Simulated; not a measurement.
# Pb3Sr, ωPBEh: a self-consistent calculation at fixed positions

Program: an electronic-structure code (development build), plane waves with its own PAW datasets. The cell is a known structure type with other elements put in, at an estimated volume. It was generated, and needn't be a real material.

## Input

Lengths are in Å, energies in eV and positions fractional. Keys for the starting density, mixing and convergence are left out.

```yaml
crystal:
  lattice:
    - [4.835439, 0.0, 0.0]
    - [0.0, 4.835439, 0.0]
    - [0.0, 0.0, 4.835439]
  atoms:
    - { symbol: Pb, position: [0.0, 0.5, 0.5] }
    - { symbol: Pb, position: [0.5, 0.0, 0.5] }
    - { symbol: Pb, position: [0.5, 0.5, 0.0] }
    - { symbol: Sr, position: [0.0, 0.0, 0.0] }
kpoints:
  mp_grid: { grid: [2, 2, 2], shift: [0, 0, 0] }
magnetization:
  spin_polarized: false
scf:
  occupations: { method: methfessel_paxton, width: 0.0755 }
hamiltonian:
  pseudopotentials: { kind: paw }
  xc: wpbeh
basis:
  ecutwfc: 420
```

## Result

The hybrid ran on the mesh above. Its free energy and density were then corrected to a 4×4×4 mesh, by adding the change that a PBE run showed between the two meshes.

- Free energy: -39240.4602 eV per cell, -9810.1150 eV per atom (its zero depends on the PAW datasets)
- Valence electrons: 52
- k-points at the start of the run: 4
- Spin: not polarised

Electrons near each atom are the smooth valence density's integral over a sphere (radii in Å: Pb 1.40, Sr 1.40). The spheres may overlap, only waves up to 11 Å⁻¹ are summed, and the values aren't ionic charges.

| Atom | Electrons |
|---|---|
| Pb 1 | 12.06 |
| Pb 2 | 12.06 |
| Pb 3 | 12.06 |
| Sr 4 | 8.11 |

Long-wave Fourier components of the smooth valence density, as its integral over the cell times exp(-iG·r), in electrons:

| h k l | d, Å | Re | Im |
|---|---|---|---|
| 0 0 1 | 4.835 | -3.67 | 0.00 |
| 0 1 0 | 4.835 | -3.67 | 0.00 |
| 1 0 0 | 4.835 | -3.67 | 0.00 |
| 0 1 1 | 3.419 | -3.23 | 0.00 |
| 0 1 -1 | 3.419 | -3.23 | 0.00 |
| 1 0 1 | 3.419 | -3.23 | 0.00 |
| 1 0 -1 | 3.419 | -3.23 | 0.00 |
| 1 1 0 | 3.419 | -3.23 | 0.00 |
| 1 -1 0 | 3.419 | -3.23 | 0.00 |
| 1 1 1 | 2.792 | 24.9 | 0.00 |
| 1 1 -1 | 2.792 | 24.9 | 0.00 |
| 1 -1 1 | 2.792 | 24.9 | 0.00 |
| 1 -1 -1 | 2.792 | 24.9 | 0.00 |
| 0 0 2 | 2.418 | 20.6 | 0.00 |

This state isn't known to be the ground state.
